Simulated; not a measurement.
# Ba2Zn2P2F2, r2SCAN: a self-consistent calculation at fixed positions

Program: an electronic-structure code (development build), plane waves with its own PAW datasets. The cell matches entry 7203812 of the Crystallography Open Database, at 0.985 times its volume per atom.

## Input

Lengths are in Å, energies in eV and positions fractional. Keys for the starting density, mixing and convergence are left out.

```yaml
crystal:
  lattice:
    - [4.135907, 0.0, 0.0]
    - [0.0, 4.135907, 0.0]
    - [0.0, 0.0, 9.410937]
  atoms:
    - { symbol: Ba, position: [0.25, 0.25, 0.33177] }
    - { symbol: Ba, position: [0.75, 0.75, 0.66823] }
    - { symbol: Zn, position: [0.25, 0.75, 0.0] }
    - { symbol: Zn, position: [0.75, 0.25, 0.0] }
    - { symbol: P, position: [0.75, 0.75, 0.1491] }
    - { symbol: P, position: [0.25, 0.25, 0.8509] }
    - { symbol: F, position: [0.25, 0.75, 0.5] }
    - { symbol: F, position: [0.75, 0.25, 0.5] }
kpoints:
  mp_grid: { grid: [4, 4, 2], shift: [0.0, 0.0, 0.5] }
magnetization:
  spin_polarized: false
scf:
  occupations: { method: cold, width: 0.1206 }
  lower_state_search: "off"
hamiltonian:
  pseudopotentials: { kind: paw }
  xc: r2scan
basis:
  ecutwfc: 500
```

## Result

- Free energy: -21729.1032 eV per cell, -2716.1379 eV per atom (its zero depends on the PAW datasets)
- Energy extrapolated to zero smearing: -21729.1032 eV per cell
- Valence electrons: 68
- k-points at the start of the run: 6
- Spin: not polarised

Electrons near each atom are the smooth valence density's integral over a sphere (radii in Å: Ba 1.40, Zn 1.40, P 1.39, F 0.96). The spheres may overlap, only waves up to 11 Å⁻¹ are summed, and the values aren't ionic charges.

| Atom | Electrons |
|---|---|
| Ba 1 | 7.38 |
| Ba 2 | 7.38 |
| Zn 3 | 11.32 |
| Zn 4 | 11.32 |
| P 5 | 4.62 |
| P 6 | 4.62 |
| F 7 | 6.75 |
| F 8 | 6.75 |

Long-wave Fourier components of the smooth valence density, as its integral over the cell times exp(-iG·r), in electrons:

| h k l | d, Å | Re | Im |
|---|---|---|---|
| 0 0 1 | 9.411 | 6.01 | 0.00 |
| 0 0 2 | 4.705 | 24.7 | 0.00 |
| 0 1 1 | 3.786 | -3.99 | 0.00 |
| 0 1 -1 | 3.786 | 3.99 | 0.00 |
| 1 0 1 | 3.786 | -3.99 | 0.00 |
| 1 0 -1 | 3.786 | 3.99 | 0.00 |
| 0 0 3 | 3.137 | 9.51 | 0.00 |
| 0 1 2 | 3.107 | 10.0 | 0.00 |
| 0 1 -2 | 3.107 | -10.0 | 0.00 |
| 1 0 2 | 3.107 | 10.0 | 0.00 |
| 1 0 -2 | 3.107 | -10.0 | 0.00 |
| 1 1 0 | 2.925 | 17.6 | 0.00 |
| 1 -1 0 | 2.925 | -17.6 | 0.00 |
| 1 1 1 | 2.793 | 6.67 | 0.00 |

This state isn't known to be the ground state.
